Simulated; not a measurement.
# Yb4Pt2P4, a composed functional: a self-consistent calculation at fixed positions

Program: an electronic-structure code (development build), plane waves with its own PAW datasets. The cell is a known structure type with other elements put in, at an estimated volume. It was generated, and needn't be a real material.

## Input

Lengths are in Å, energies in eV and positions fractional. Keys for the starting density, mixing and convergence are left out.

```yaml
crystal:
  lattice:
    - [3.941764, 0.0, 0.0]
    - [1.970882, -7.512816, 0.0]
    - [0.0, 0.0, -6.888486]
  atoms:
    - { symbol: Yb, position: [0.70535, 0.5893, 0.53265] }
    - { symbol: Yb, position: [0.29465, 0.4107, 0.03265] }
    - { symbol: Yb, position: [0.53542, 0.92916, 0.20223] }
    - { symbol: Yb, position: [0.46458, 0.07084, 0.70223] }
    - { symbol: Pt, position: [0.90593, 0.18814, 0.35003] }
    - { symbol: Pt, position: [0.09407, 0.81186, 0.85003] }
    - { symbol: P, position: [0.93936, 0.12128, 0.9999] }
    - { symbol: P, position: [0.06064, 0.87872, 0.4999] }
    - { symbol: P, position: [0.66727, 0.66546, 0.9285] }
    - { symbol: P, position: [0.33273, 0.33454, 0.4285] }
kpoints:
  mp_grid: { grid: [5, 3, 3], shift: [0.0, 0.0, 0.0] }
magnetization:
  spin_polarized: false
scf:
  occupations: { method: fermi_dirac }
  lower_state_search: "off"
hamiltonian:
  pseudopotentials: { kind: paw }
  xc: { exchange: rpbe, correlation: pbe }
basis:
  ecutwfc: 420
```

## Result

- Free energy: -83348.7453 eV per cell, -8334.8745 eV per atom (its zero depends on the PAW datasets)
- Energy extrapolated to zero smearing: -83348.4913 eV per cell
- Valence electrons: 152
- k-points at the start of the run: 16
- Spin: not polarised

Electrons near each atom are the smooth valence density's integral over a sphere (radii in Å: Yb 1.40, Pt 1.40, P 1.39). The spheres may overlap, only waves up to 11 Å⁻¹ are summed, and the values aren't ionic charges.

| Atom | Electrons |
|---|---|
| Yb 1 | 22.03 |
| Yb 2 | 22.03 |
| Yb 3 | 22.16 |
| Yb 4 | 22.16 |
| Pt 5 | 17.28 |
| Pt 6 | 17.28 |
| P 7 | 4.75 |
| P 8 | 4.75 |
| P 9 | 4.97 |
| P 10 | 4.97 |

Long-wave Fourier components of the smooth valence density, as its integral over the cell times exp(-iG·r), in electrons:

| h k l | d, Å | Re | Im |
|---|---|---|---|
| 0 1 0 | 7.513 | 16.9 | 0.00 |
| 0 1 1 | 5.077 | -12.6 | 0.73 |
| 0 1 -1 | 5.077 | 12.6 | 0.73 |
| 1 0 0 | 3.813 | -22.5 | 0.00 |
| 1 1 0 | 3.813 | -22.5 | 0.00 |
| 0 2 0 | 3.756 | 18.5 | 0.00 |
| 0 0 2 | 3.444 | 3.49 | -7.35 |
| 1 0 1 | 3.336 | 9.48 | -33.1 |
| 1 0 -1 | 3.336 | -9.48 | -33.1 |
| 1 1 1 | 3.336 | -9.48 | 33.1 |
| 1 1 -1 | 3.336 | 9.48 | 33.1 |
| 0 2 1 | 3.298 | 20.5 | 40.3 |
| 0 2 -1 | 3.298 | -20.5 | 40.3 |
| 0 1 2 | 3.131 | -52.2 | 0.75 |

This state isn't known to be the ground state.
